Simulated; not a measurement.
# Cu8As8Se8, PBE: a self-consistent calculation at fixed positions

Program: an electronic-structure code (development build), plane waves with its own PAW datasets. The cell is a known structure type with other elements put in, at an estimated volume. It was generated, and needn't be a real material.

## Input

Lengths are in Å, energies in eV and positions fractional. Keys for the starting density, mixing and convergence are left out.

```yaml
crystal:
  lattice:
    - [12.03994, 0.0, 0.0]
    - [0.0, 6.01997, 0.0]
    - [0.0, 0.0, 6.01997]
  atoms:
    - { symbol: Cu, position: [0.49695, 0.9939, 0.9939], spin: 1.0 }
    - { symbol: Cu, position: [0.99695, 0.9939, 0.9939], spin: 1.0 }
    - { symbol: Cu, position: [0.25305, 0.0061, 0.4939], spin: 1.0 }
    - { symbol: Cu, position: [0.75305, 0.0061, 0.4939], spin: 1.0 }
    - { symbol: Cu, position: [0.24695, 0.5061, 0.0061], spin: 1.0 }
    - { symbol: Cu, position: [0.74695, 0.5061, 0.0061], spin: 1.0 }
    - { symbol: Cu, position: [0.00305, 0.4939, 0.5061], spin: 1.0 }
    - { symbol: Cu, position: [0.50305, 0.4939, 0.5061], spin: 1.0 }
    - { symbol: As, position: [0.307015, 0.61403, 0.61403] }
    - { symbol: As, position: [0.807015, 0.61403, 0.61403] }
    - { symbol: As, position: [0.442985, 0.38597, 0.11403] }
    - { symbol: As, position: [0.942985, 0.38597, 0.11403] }
    - { symbol: As, position: [0.057015, 0.88597, 0.38597] }
    - { symbol: As, position: [0.557015, 0.88597, 0.38597] }
    - { symbol: As, position: [0.192985, 0.11403, 0.88597] }
    - { symbol: As, position: [0.692985, 0.11403, 0.88597] }
    - { symbol: Se, position: [0.1919, 0.3838, 0.3838] }
    - { symbol: Se, position: [0.6919, 0.3838, 0.3838] }
    - { symbol: Se, position: [0.0581, 0.6162, 0.8838] }
    - { symbol: Se, position: [0.5581, 0.6162, 0.8838] }
    - { symbol: Se, position: [0.4419, 0.1162, 0.6162] }
    - { symbol: Se, position: [0.9419, 0.1162, 0.6162] }
    - { symbol: Se, position: [0.3081, 0.8838, 0.1162] }
    - { symbol: Se, position: [0.8081, 0.8838, 0.1162] }
kpoints:
  mp_grid: { grid: [2, 3, 3], shift: [0.0, 0.0, 0.0] }
magnetization:
  spin_polarized: true
scf:
  occupations: { method: fermi_dirac, width: 0.0376 }
hamiltonian:
  pseudopotentials: { kind: paw }
  xc: pbe
basis:
  ecutwfc: 420
```

## Result

- Free energy: -135603.3766 eV per cell, -5650.1407 eV per atom (its zero depends on the PAW datasets)
- Energy extrapolated to zero smearing: -135603.3513 eV per cell
- Valence electrons: 400
- k-points at the start of the run: 8
- Spin: collinear, with every site's spin moment under 0.01 μB

Electrons near each atom are the smooth valence density's integral over a sphere (radii in Å: Cu 1.40, As 1.40, Se 1.40). The spheres may overlap, only waves up to 11 Å⁻¹ are summed, and the values aren't ionic charges.

| Atom | Electrons |
|---|---|
| Cu 1 | 18.73 |
| Cu 2 | 18.73 |
| Cu 3 | 18.73 |
| Cu 4 | 18.73 |
| Cu 5 | 18.73 |
| Cu 6 | 18.73 |
| Cu 7 | 18.73 |
| Cu 8 | 18.73 |
| As 9 | 14.00 |
| As 10 | 14.00 |
| As 11 | 14.00 |
| As 12 | 14.00 |
| As 13 | 14.00 |
| As 14 | 14.00 |
| As 15 | 14.00 |
| As 16 | 14.00 |
| Se 17 | 15.15 |
| Se 18 | 15.15 |
| Se 19 | 15.15 |
| Se 20 | 15.15 |
| Se 21 | 15.15 |
| Se 22 | 15.15 |
| Se 23 | 15.15 |
| Se 24 | 15.15 |

Long-wave Fourier components of the smooth valence density, as the integral over the cell of the density times exp(-iG·r), in electrons:

| h k l | d, Å | Re | Im |
|---|---|---|---|
| 0 1 1 | 4.257 | 0.00 | 8.91 |
| 0 1 -1 | 4.257 | 0.00 | 8.91 |
| 2 0 1 | 4.257 | 0.00 | 8.91 |
| 2 0 -1 | 4.257 | 0.00 | -8.91 |
| 2 1 0 | 4.257 | 0.00 | 8.92 |
| 2 -1 0 | 4.257 | 0.00 | 8.92 |
| 2 1 1 | 3.476 | 46.8 | 3.32 |
| 2 1 -1 | 3.476 | 46.8 | -3.32 |
| 2 -1 1 | 3.476 | 46.8 | -3.32 |
| 2 -1 -1 | 3.476 | 46.8 | 3.32 |
| 0 0 2 | 3.010 | 137 | 0.00 |
| 0 2 0 | 3.010 | 137 | 0.00 |
| 4 0 0 | 3.010 | 137 | 0.00 |
| 0 1 2 | 2.692 | 0.00 | 3.91 |

This state isn't known to be the ground state.
